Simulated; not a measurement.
# NiZn2Sb4, PBE: a self-consistent calculation at fixed positions

Program: an electronic-structure code (development build), plane waves with its own PAW datasets. The cell is a known structure type with other elements put in, at an estimated volume. It was generated, and needn't be a real material.

## Input

Lengths are in Å, energies in eV and positions fractional. Keys for the starting density, mixing and convergence are left out.

```yaml
crystal:
  lattice:
    - [0.0, 3.563232, 0.0]
    - [6.707108, -1.781616, 0.0]
    - [2.870999, 0.0, -5.683609]
  atoms:
    - { symbol: Ni, position: [0.0, 0.0, 0.0] }
    - { symbol: Zn, position: [0.7408, 0.4816, 0.3049] }
    - { symbol: Zn, position: [0.2592, 0.5184, 0.6951] }
    - { symbol: Sb, position: [0.6375, 0.275, 0.027] }
    - { symbol: Sb, position: [0.3625, 0.725, 0.973] }
    - { symbol: Sb, position: [0.1108, 0.2216, 0.5512] }
    - { symbol: Sb, position: [0.8892, 0.7784, 0.4488] }
kpoints:
  mp_grid: { grid: [5, 3, 3], shift: [0.5, 0.5, 0.5] }
magnetization:
  spin_polarized: false
scf:
  occupations: { method: gaussian, width: 0.1074 }
  lower_state_search: "off"
hamiltonian:
  pseudopotentials: { kind: paw }
  xc: pbe
basis:
  ecutwfc: 420
```

## Result

- Free energy: -38413.2636 eV per cell, -5487.6091 eV per atom (its zero depends on the PAW datasets)
- Energy extrapolated to zero smearing: -38413.2535 eV per cell
- Valence electrons: 102
- k-points at the start of the run: 23
- Spin: not polarised

Electrons near each atom are the smooth valence density's integral over a sphere (radii in Å: Ni 1.38, Zn 1.40, Sb 1.40). The spheres may overlap, only waves up to 11 Å⁻¹ are summed, and the values aren't ionic charges.

| Atom | Electrons |
|---|---|
| Ni 1 | 17.82 |
| Zn 2 | 11.79 |
| Zn 3 | 11.79 |
| Sb 4 | 13.21 |
| Sb 5 | 13.21 |
| Sb 6 | 13.29 |
| Sb 7 | 13.29 |

Long-wave Fourier components of the smooth valence density, as its integral over the cell times exp(-iG·r), in electrons:

| h k l | d, Å | Re | Im |
|---|---|---|---|
| 0 1 0 | 5.987 | -4.22 | 0.00 |
| 0 0 1 | 5.684 | 10.2 | 0.00 |
| 0 1 1 | 5.559 | 16.8 | 0.00 |
| 0 1 -1 | 3.423 | 13.3 | 0.00 |
| 1 0 0 | 3.415 | 15.7 | 0.00 |
| 1 -1 0 | 3.415 | 15.7 | 0.00 |
| 0 2 1 | 3.341 | 14.5 | 0.00 |
| 0 1 2 | 3.183 | 11.5 | 0.00 |
| 1 0 1 | 3.109 | 11.4 | 0.00 |
| 1 -1 -1 | 3.109 | 11.4 | 0.00 |
| 0 2 0 | 2.993 | -3.34 | 0.00 |
| 0 0 2 | 2.842 | 30.2 | 0.00 |
| 0 2 2 | 2.780 | -30.4 | 0.00 |
| 1 0 -1 | 2.774 | -29.8 | 0.00 |

This state isn't known to be the ground state.
